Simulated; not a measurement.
# Pd2Ba2Sb2, PBE: a self-consistent calculation at fixed positions

Program: an electronic-structure code (development build), plane waves with its own PAW datasets. The cell is a known structure type with other elements put in, then strained and with its atoms displaced. It was generated, and needn't be a real material.

## Input

Lengths are in Å, energies in eV and positions fractional. Keys for the starting density, mixing and convergence are left out.

```yaml
crystal:
  lattice:
    - [4.843302, 0.029935, -0.006051]
    - [-2.395726, 4.152871, -0.040041]
    - [-0.011854, -0.097424, 9.450516]
  atoms:
    - { symbol: Pd, position: [0.002747, 0.998233, 0.997487] }
    - { symbol: Pd, position: [0.006197, 0.003068, 0.499356] }
    - { symbol: Ba, position: [0.326799, 0.684908, 0.246377] }
    - { symbol: Ba, position: [0.682388, 0.335976, 0.753797] }
    - { symbol: Sb, position: [0.333867, 0.669945, 0.7481] }
    - { symbol: Sb, position: [0.685633, 0.34592, 0.252087] }
kpoints:
  mp_grid: { grid: [4, 4, 2], shift: [0.5, 0.5, 0.5] }
magnetization:
  spin_polarized: false
scf:
  occupations: { method: cold, width: 0.0199 }
  lower_state_search: "off"
hamiltonian:
  pseudopotentials: { kind: paw }
  xc: pbe
basis:
  ecutwfc: 420
```

## Result

- Free energy: -38809.0513 eV per cell, -6468.1752 eV per atom (its zero depends on the PAW datasets)
- Energy extrapolated to zero smearing: -38809.0511 eV per cell
- Valence electrons: 86
- k-points at the start of the run: 16
- Spin: not polarised

Electrons near each atom are the smooth valence density's integral over a sphere (radii in Å: Pd 1.40, Ba 1.40, Sb 1.40). The spheres may overlap, only waves up to 11 Å⁻¹ are summed, and the values aren't ionic charges.

| Atom | Electrons |
|---|---|
| Pd 1 | 16.98 |
| Pd 2 | 16.97 |
| Ba 3 | 7.61 |
| Ba 4 | 7.61 |
| Sb 5 | 13.25 |
| Sb 6 | 13.26 |

Long-wave Fourier components of the smooth valence density, as its integral over the cell times exp(-iG·r), in electrons:

| h k l | d, Å | Re | Im |
|---|---|---|---|
| 0 0 1 | 9.449 | 0.06 | 0.20 |
| 0 0 2 | 4.724 | -6.05 | 0.64 |
| 1 0 0 | 4.210 | 13.9 | -0.05 |
| 0 1 0 | 4.167 | 12.0 | 0.79 |
| 1 -1 0 | 4.165 | 10.4 | -0.79 |
| 1 0 -1 | 3.863 | -10.0 | 1.03 |
| 0 1 -1 | 3.842 | 9.31 | -0.06 |
| 1 0 1 | 3.828 | 10.1 | -0.45 |
| 1 -1 1 | 3.823 | -10.2 | 0.54 |
| 1 -1 -1 | 3.800 | 10.2 | -0.78 |
| 0 1 1 | 3.784 | -9.23 | 0.91 |
| 1 0 -2 | 3.163 | 36.6 | -1.79 |
| 0 1 -2 | 3.158 | 36.7 | -1.23 |
| 0 0 3 | 3.150 | 0.14 | 0.43 |

This state isn't known to be the ground state.
